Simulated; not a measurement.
# Au8Ca4, r2SCAN: a self-consistent calculation at fixed positions

Program: an electronic-structure code (development build), plane waves with its own PAW datasets. The cell is a slab in vacuum. It was generated, and needn't be a real material.

## Input

Lengths are in Å, energies in eV and positions fractional. Keys for the starting density, mixing and convergence are left out.

```yaml
crystal:
  lattice:
    - [4.464085, 0.0, 0.0]
    - [2.199657, -5.644606, 0.0]
    - [0.0, 0.0, 25.04556]
  atoms:
    - { symbol: Au, position: [0.644129, 0.718356, 0.125095] }
    - { symbol: Au, position: [0.477811, 0.056949, 0.285706] }
    - { symbol: Au, position: [0.292681, 0.36074, 0.452308] }
    - { symbol: Au, position: [0.12189, 0.675943, 0.612379] }
    - { symbol: Au, position: [0.216303, 0.561842, 0.040754] }
    - { symbol: Au, position: [0.056914, 0.89075, 0.20389] }
    - { symbol: Au, position: [0.90351, 0.226586, 0.365982] }
    - { symbol: Au, position: [0.720611, 0.536061, 0.533225] }
    - { symbol: Ca, position: [0.921913, 0.157771, 0.09018] }
    - { symbol: Ca, position: [0.730192, 0.474945, 0.245292] }
    - { symbol: Ca, position: [0.582129, 0.817676, 0.40425] }
    - { symbol: Ca, position: [0.42095, 0.105432, 0.572417] }
kpoints:
  mp_grid: { grid: [4, 3, 1], shift: [0.0, 0.0, 0.0] }
magnetization:
  spin_polarized: false
scf:
  occupations: { method: methfessel_paxton, width: 0.0205 }
  lower_state_search: "off"
hamiltonian:
  pseudopotentials: { kind: paw }
  xc: r2scan
basis:
  ecutwfc: 500
```

## Result

- Free energy: -112594.4876 eV per cell, -9382.8740 eV per atom (its zero depends on the PAW datasets)
- Energy extrapolated to zero smearing: -112594.4876 eV per cell
- Valence electrons: 192
- k-points at the start of the run: 7
- Spin: not polarised

Electrons near each atom are the smooth valence density's integral over a sphere (radii in Å: Au 1.40, Ca 1.40). The spheres may overlap, only waves up to 11 Å⁻¹ are summed, and the values aren't ionic charges.

| Atom | Electrons |
|---|---|
| Au 1 | 17.70 |
| Au 2 | 17.70 |
| Au 3 | 17.68 |
| Au 4 | 17.70 |
| Au 5 | 17.69 |
| Au 6 | 17.69 |
| Au 7 | 17.70 |
| Au 8 | 17.68 |
| Ca 9 | 8.19 |
| Ca 10 | 8.21 |
| Ca 11 | 8.20 |
| Ca 12 | 8.19 |

Long-wave Fourier components of the smooth valence density, as its integral over the cell times exp(-iG·r), in electrons:

| h k l | d, Å | Re | Im |
|---|---|---|---|
| 0 0 1 | 25.046 | -39.0 | -74.4 |
| 0 0 2 | 12.523 | 20.7 | -34.3 |
| 0 0 3 | 8.348 | -5.77 | 2.01 |
| 0 0 4 | 6.261 | -11.1 | -25.8 |
| 0 1 0 | 5.645 | -16.1 | 11.2 |
| 0 1 1 | 5.506 | 0.47 | 1.08 |
| 0 1 -1 | 5.506 | 15.5 | 44.2 |
| 0 1 2 | 5.146 | 2.15 | 12.2 |
| 0 1 -2 | 5.146 | -96.6 | -18.1 |
| 0 0 5 | 5.009 | 14.2 | -11.9 |
| 0 1 3 | 4.676 | -5.54 | -0.20 |
| 0 1 -3 | 4.676 | 21.5 | -29.4 |
| 0 1 4 | 4.192 | -19.2 | -4.53 |
| 0 1 -4 | 4.192 | -5.89 | -20.1 |

This state isn't known to be the ground state.
